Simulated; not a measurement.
# ZnSe, r2SCAN: a self-consistent calculation at fixed positions

Program: an electronic-structure code (development build), plane waves with its own PAW datasets. The cell is a known structure type with other elements put in, at an estimated volume. It was generated, and needn't be a real material.

## Input

Lengths are in Å, energies in eV and positions fractional. Keys for the starting density, mixing and convergence are left out.

```yaml
crystal:
  lattice:
    - [0.0, 2.720317, 2.720317]
    - [2.720317, 0.0, 2.720317]
    - [2.720317, 2.720317, 0.0]
  atoms:
    - { symbol: Zn, position: [0.0, 0.0, 0.0] }
    - { symbol: Se, position: [0.5, 0.5, 0.5] }
kpoints:
  mp_grid: { grid: [6, 6, 6], shift: [0.0, 0.0, 0.0] }
magnetization:
  spin_polarized: false
scf:
  occupations: { method: tetrahedron }
  lower_state_search: "off"
hamiltonian:
  pseudopotentials: { kind: paw }
  xc: r2scan
basis:
  ecutwfc: 500
```

## Result

- Free energy: -8804.8090 eV per cell, -4402.4045 eV per atom (its zero depends on the PAW datasets)
- Valence electrons: 28
- k-points at the start of the run: 16
- Spin: not polarised

Electrons near each atom are the smooth valence density's integral over a sphere (radii in Å: Zn 1.40, Se 1.40). The spheres may overlap, only waves up to 11 Å⁻¹ are summed, and the values aren't ionic charges.

| Atom | Electrons |
|---|---|
| Zn 1 | 10.97 |
| Se 2 | 15.13 |

Long-wave Fourier components of the smooth valence density, as its integral over the cell times exp(-iG·r), in electrons:

| h k l | d, Å | Re | Im |
|---|---|---|---|
| 0 0 1 | 3.141 | -2.67 | 0.00 |
| 0 1 0 | 3.141 | -2.67 | 0.00 |
| 1 0 0 | 3.141 | -2.67 | 0.00 |
| 1 1 1 | 3.141 | -2.67 | 0.00 |
| 0 1 1 | 2.720 | 18.1 | 0.00 |
| 1 0 1 | 2.720 | 18.1 | 0.00 |
| 1 1 0 | 2.720 | 18.1 | 0.00 |
| 0 1 -1 | 1.924 | 13.7 | 0.00 |
| 1 0 -1 | 1.924 | 13.7 | 0.00 |
| 1 1 2 | 1.924 | 13.7 | 0.00 |
| 1 2 1 | 1.924 | 13.7 | 0.00 |
| 1 -1 0 | 1.924 | 13.7 | 0.00 |
| 2 1 1 | 1.924 | 13.7 | 0.00 |
| 0 1 2 | 1.640 | -0.80 | 0.00 |

This state isn't known to be the ground state.
